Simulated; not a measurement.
# Al8C3N4, PBE: a self-consistent calculation at fixed positions

Program: an electronic-structure code (development build), plane waves with its own PAW datasets. The cell matches entry 2311039 of the Crystallography Open Database, at 0.986 times its volume per atom.

## Input

Lengths are in Å, energies in eV and positions fractional. Keys for the starting density, mixing and convergence are left out.

```yaml
crystal:
  lattice:
    - [3.195476, 0.0, 0.0]
    - [-1.597738, 2.767365, 0.0]
    - [0.0, -1.844907, 18.271234]
  atoms:
    - { symbol: Al, position: [0.6852, 0.3704, 0.0556] }
    - { symbol: Al, position: [0.2268, 0.4536, 0.6804] }
    - { symbol: C, position: [0.1898, 0.3796, 0.5694] }
    - { symbol: Al, position: [0.9365, 0.873, 0.8095] }
    - { symbol: Al, position: [0.0633, 0.1266, 0.1899] }
    - { symbol: "N", position: [0.7212, 0.4424, 0.1636] }
    - { symbol: Al, position: [0.8522, 0.7044, 0.5566] }
    - { symbol: C, position: [0.8112, 0.6224, 0.4336] }
    - { symbol: Al, position: [0.315, 0.63, 0.945] }
    - { symbol: "N", position: [0.2788, 0.5576, 0.8364] }
    - { symbol: Al, position: [0.1494, 0.2988, 0.4482] }
    - { symbol: "N", position: [0.0993, 0.1986, 0.2979] }
    - { symbol: C, position: [0.0, 0.0, 0.0] }
    - { symbol: "N", position: [0.9005, 0.801, 0.7015] }
    - { symbol: Al, position: [0.7752, 0.5504, 0.3256] }
kpoints:
  mp_grid: { grid: [6, 6, 1], shift: [0.0, 0.0, 0.0] }
magnetization:
  spin_polarized: false
scf:
  occupations: { method: fermi_dirac }
  lower_state_search: "off"
hamiltonian:
  pseudopotentials: { kind: paw }
  xc: pbe
basis:
  ecutwfc: 420
```

## Result

- Free energy: -6597.6097 eV per cell, -439.8406 eV per atom (its zero depends on the PAW datasets)
- Energy extrapolated to zero smearing: -6597.5605 eV per cell
- Valence electrons: 56
- k-points at the start of the run: 13
- Spin: not polarised

Electrons near each atom are the smooth valence density's integral over a sphere (radii in Å: Al 1.40, C 1.06, N 1.02). The spheres may overlap, only waves up to 11 Å⁻¹ are summed, and the values aren't ionic charges.

| Atom | Electrons |
|---|---|
| Al 1 | 2.74 |
| Al 2 | 3.34 |
| C 3 | 4.24 |
| Al 4 | 3.23 |
| Al 5 | 3.22 |
| N 6 | 5.10 |
| Al 7 | 3.46 |
| C 8 | 4.24 |
| Al 9 | 2.73 |
| N 10 | 5.09 |
| Al 11 | 3.46 |
| N 12 | 5.11 |
| C 13 | 3.99 |
| N 14 | 5.15 |
| Al 15 | 3.25 |

Long-wave Fourier components of the smooth valence density, as its integral over the cell times exp(-iG·r), in electrons:

| h k l | d, Å | Re | Im |
|---|---|---|---|
| 0 0 1 | 18.271 | -1.62 | 0.18 |
| 0 0 2 | 9.136 | -2.47 | -0.15 |
| 0 0 3 | 6.090 | -0.14 | -0.02 |
| 0 0 4 | 4.568 | 1.18 | 0.05 |
| 0 0 5 | 3.654 | 1.94 | -0.10 |
| 0 0 6 | 3.045 | 7.50 | 0.25 |
| 0 1 -1 | 2.764 | 9.13 | 0.00 |
| 1 0 0 | 2.764 | 9.13 | 0.00 |
| 1 -1 0 | 2.764 | 9.13 | 0.00 |
| 0 1 0 | 2.753 | -6.06 | 0.03 |
| 1 0 -1 | 2.753 | -6.06 | -0.03 |
| 1 -1 1 | 2.753 | -6.06 | 0.03 |
| 0 1 -2 | 2.713 | 2.00 | 0.01 |
| 1 0 1 | 2.713 | 2.00 | -0.01 |

This state isn't known to be the ground state.
